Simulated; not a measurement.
# F12Cd2Pt2, PBE: a self-consistent calculation at fixed positions

Program: an electronic-structure code (development build), plane waves with its own PAW datasets. The cell is a slab in vacuum. It was generated, and needn't be a real material.

## Input

Lengths are in Å, energies in eV and positions fractional. Keys for the starting density, mixing and convergence are left out.

```yaml
crystal:
  lattice:
    - [5.782395, 0.0, 0.0]
    - [0.896408, 7.586691, 0.0]
    - [0.0, 0.0, 15.220281]
  atoms:
    - { symbol: F, position: [0.627224, 0.130255, 0.080464] }
    - { symbol: F, position: [0.088895, 0.649451, 0.244967] }
    - { symbol: F, position: [0.968029, 0.810067, 0.077473] }
    - { symbol: F, position: [0.450147, 0.325742, 0.240463] }
    - { symbol: F, position: [0.27459, 0.482447, 0.090697] }
    - { symbol: F, position: [0.714886, 0.985437, 0.269875] }
    - { symbol: F, position: [0.698898, 0.483669, 0.130053] }
    - { symbol: F, position: [0.191041, 0.983378, 0.295888] }
    - { symbol: F, position: [0.348788, 0.768187, 0.145236] }
    - { symbol: F, position: [0.824197, 0.290163, 0.30763] }
    - { symbol: F, position: [0.09327, 0.148979, 0.126141] }
    - { symbol: F, position: [0.509295, 0.640851, 0.303847] }
    - { symbol: Cd, position: [0.934231, 0.58531, 0.025014] }
    - { symbol: Cd, position: [0.390699, 0.079176, 0.184061] }
    - { symbol: Pt, position: [0.931886, 0.069133, 0.01215] }
    - { symbol: Pt, position: [0.418668, 0.546855, 0.188734] }
kpoints:
  mp_grid: { grid: [3, 3, 1], shift: [0.5, 0.5, 0.0] }
magnetization:
  spin_polarized: false
scf:
  occupations: { method: fermi_dirac }
  lower_state_search: "off"
hamiltonian:
  pseudopotentials: { kind: paw }
  xc: pbe
basis:
  ecutwfc: 420
```

## Result

- Free energy: -51233.0496 eV per cell, -3202.0656 eV per atom (its zero depends on the PAW datasets)
- Energy extrapolated to zero smearing: -51232.7055 eV per cell
- Valence electrons: 160
- k-points at the start of the run: 5
- Spin: not polarised

Electrons near each atom are the smooth valence density's integral over a sphere (radii in Å: F 0.96, Cd 1.40, Pt 1.40). The spheres may overlap, only waves up to 11 Å⁻¹ are summed, and the values aren't ionic charges.

| Atom | Electrons |
|---|---|
| F 1 | 6.66 |
| F 2 | 6.51 |
| F 3 | 6.69 |
| F 4 | 6.75 |
| F 5 | 6.81 |
| F 6 | 6.43 |
| F 7 | 6.74 |
| F 8 | 6.45 |
| F 9 | 6.77 |
| F 10 | 6.34 |
| F 11 | 6.68 |
| F 12 | 6.56 |
| Cd 13 | 18.67 |
| Cd 14 | 18.79 |
| Pt 15 | 16.60 |
| Pt 16 | 18.03 |

Long-wave Fourier components of the smooth valence density, as its integral over the cell times exp(-iG·r), in electrons:

| h k l | d, Å | Re | Im |
|---|---|---|---|
| 0 0 1 | 15.220 | 75.7 | -105 |
| 0 0 2 | 7.610 | -18.5 | -57.6 |
| 0 1 0 | 7.587 | -1.30 | -0.97 |
| 0 1 1 | 6.790 | -3.84 | 3.01 |
| 0 1 -1 | 6.790 | 0.08 | -0.85 |
| 1 0 0 | 5.742 | 0.52 | -7.15 |
| 0 1 2 | 5.373 | -0.41 | 8.88 |
| 0 1 -2 | 5.373 | 0.47 | -1.67 |
| 1 0 1 | 5.373 | 3.24 | 26.7 |
| 1 0 -1 | 5.373 | 37.2 | -21.2 |
| 0 0 3 | 5.073 | 1.60 | -1.09 |
| 1 1 0 | 4.862 | 14.9 | 8.22 |
| 1 1 1 | 4.631 | 1.63 | -0.50 |
| 1 1 -1 | 4.631 | -2.39 | 24.1 |

This state isn't known to be the ground state.
